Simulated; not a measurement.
# B2Sc2, PBE: a self-consistent calculation at fixed positions

Program: an electronic-structure code (development build), plane waves with its own PAW datasets. The cell is a known structure type with other elements put in, then strained and with its atoms displaced. It was generated, and needn't be a real material.

## Input

Lengths are in Å, energies in eV and positions fractional. Keys for the starting density, mixing and convergence are left out.

```yaml
crystal:
  lattice:
    - [3.499767, 0.000531, 0.003301]
    - [1.749184, -4.601067, -0.019801]
    - [-0.003173, -0.015649, -3.458265]
  atoms:
    - { symbol: B, position: [0.495685, 0.138205, 0.771017] }
    - { symbol: B, position: [0.581223, 0.871456, 0.195396] }
    - { symbol: Sc, position: [0.104352, 0.696452, 0.726585] }
    - { symbol: Sc, position: [0.86866, 0.297166, 0.298454] }
kpoints:
  mp_grid: { grid: [6, 4, 5], shift: [0.5, 0.0, 0.0] }
magnetization:
  spin_polarized: false
scf:
  occupations: { method: fermi_dirac }
  lower_state_search: "off"
hamiltonian:
  pseudopotentials: { kind: paw }
  xc: pbe
basis:
  ecutwfc: 420
```

## Result

- Free energy: -4584.4410 eV per cell, -1146.1102 eV per atom (its zero depends on the PAW datasets)
- Energy extrapolated to zero smearing: -4584.3971 eV per cell
- Valence electrons: 28
- k-points at the start of the run: 60
- Spin: not polarised

Electrons near each atom are the smooth valence density's integral over a sphere (radii in Å: B 1.15, Sc 1.40). The spheres may overlap, only waves up to 11 Å⁻¹ are summed, and the values aren't ionic charges.

| Atom | Electrons |
|---|---|
| B 1 | 2.73 |
| B 2 | 2.69 |
| Sc 3 | 9.72 |
| Sc 4 | 9.70 |

Long-wave Fourier components of the smooth valence density, as its integral over the cell times exp(-iG·r), in electrons:

| h k l | d, Å | Re | Im |
|---|---|---|---|
| 0 1 0 | 4.601 | -2.25 | -0.20 |
| 0 0 1 | 3.458 | -2.31 | 0.35 |
| 1 0 0 | 3.272 | 7.08 | 1.64 |
| 1 1 0 | 3.271 | 3.03 | 1.37 |
| 0 1 1 | 2.777 | -7.86 | 0.79 |
| 0 1 -1 | 2.752 | 10.1 | 1.36 |
| 1 0 -1 | 2.382 | -8.98 | -1.02 |
| 1 1 1 | 2.378 | -11.1 | -0.06 |
| 1 1 -1 | 2.374 | 8.44 | 1.18 |
| 1 0 1 | 2.371 | 5.06 | -0.01 |
| 1 -1 0 | 2.307 | -9.05 | -0.39 |
| 1 2 0 | 2.307 | -9.80 | -1.13 |
| 0 2 0 | 2.301 | -8.24 | -0.29 |
| 1 -1 -1 | 1.927 | -2.72 | -0.08 |

This state isn't known to be the ground state.
